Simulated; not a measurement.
# AuAgCs2Cl5, r2SCAN: a self-consistent calculation at fixed positions

Program: an electronic-structure code (development build), plane waves with its own PAW datasets. The cell is a crystal's, with a point defect. It was generated, and needn't be a real material.

## Input

Lengths are in Å, energies in eV and positions fractional. Keys for the starting density, mixing and convergence are left out.

```yaml
crystal:
  lattice:
    - [0.077555, 7.410512, -0.026794]
    - [7.386907, 0.077555, -0.024234]
    - [3.750308, 3.76402, -5.563997]
  atoms:
    - { symbol: Au, position: [0.998354, 0.995618, 0.999803] }
    - { symbol: Ag, position: [0.49606, 0.505824, 0.993091] }
    - { symbol: Cs, position: [0.74606, 0.255551, 0.504681] }
    - { symbol: Cs, position: [0.25183, 0.752563, 0.494311] }
    - { symbol: Cl, position: [0.292685, 0.299042, 0.429457] }
    - { symbol: Cl, position: [0.703524, 0.707006, 0.569041] }
    - { symbol: Cl, position: [0.211526, 0.221984, 0.998774] }
    - { symbol: Cl, position: [0.224645, 0.767132, 0.012319] }
    - { symbol: Cl, position: [0.77046, 0.767738, 0.999343] }
kpoints:
  mp_grid: { grid: [3, 3, 3], shift: [0.5, 0.0, 0.5] }
magnetization:
  spin_polarized: false
scf:
  occupations: { method: fermi_dirac }
hamiltonian:
  pseudopotentials: { kind: paw }
  xc: r2scan
basis:
  ecutwfc: 500
```

## Result

- Free energy: -37568.1437 eV per cell, -4174.2382 eV per atom (its zero depends on the PAW datasets)
- Energy extrapolated to zero smearing: -37568.0828 eV per cell
- Valence electrons: 91
- k-points at the start of the run: 14
- Spin: not polarised

Electrons near each atom are the smooth valence density's integral over a sphere (radii in Å: Au 1.40, Ag 1.40, Cs 1.40, Cl 1.28). The spheres may overlap, only waves up to 11 Å⁻¹ are summed, and the values aren't ionic charges.

| Atom | Electrons |
|---|---|
| Au 1 | 17.82 |
| Ag 2 | 17.98 |
| Cs 3 | 6.67 |
| Cs 4 | 6.67 |
| Cl 5 | 6.21 |
| Cl 6 | 6.24 |
| Cl 7 | 6.25 |
| Cl 8 | 6.24 |
| Cl 9 | 6.22 |

Long-wave Fourier components of the smooth valence density, as its integral over the cell times exp(-iG·r), in electrons:

| h k l | d, Å | Re | Im |
|---|---|---|---|
| 1 0 1 | 6.179 | 0.37 | -6.93 |
| 0 1 1 | 6.163 | 1.30 | 6.45 |
| 1 0 0 | 6.138 | -0.71 | -6.17 |
| 0 1 0 | 6.127 | -1.51 | 7.25 |
| 0 0 1 | 5.538 | 27.0 | 0.27 |
| 1 1 1 | 5.286 | 26.5 | 0.13 |
| 1 -1 0 | 5.177 | 37.5 | -0.50 |
| 1 1 2 | 3.843 | 24.2 | 0.15 |
| 1 1 0 | 3.806 | 25.1 | -0.30 |
| 1 -1 1 | 3.783 | 33.1 | 0.75 |
| 1 -1 -1 | 3.781 | 33.3 | -1.31 |
| 2 0 1 | 3.705 | 32.6 | -0.06 |
| 0 2 1 | 3.693 | 32.3 | 0.36 |
| 1 0 2 | 3.314 | 5.64 | -5.09 |

This state isn't known to be the ground state.
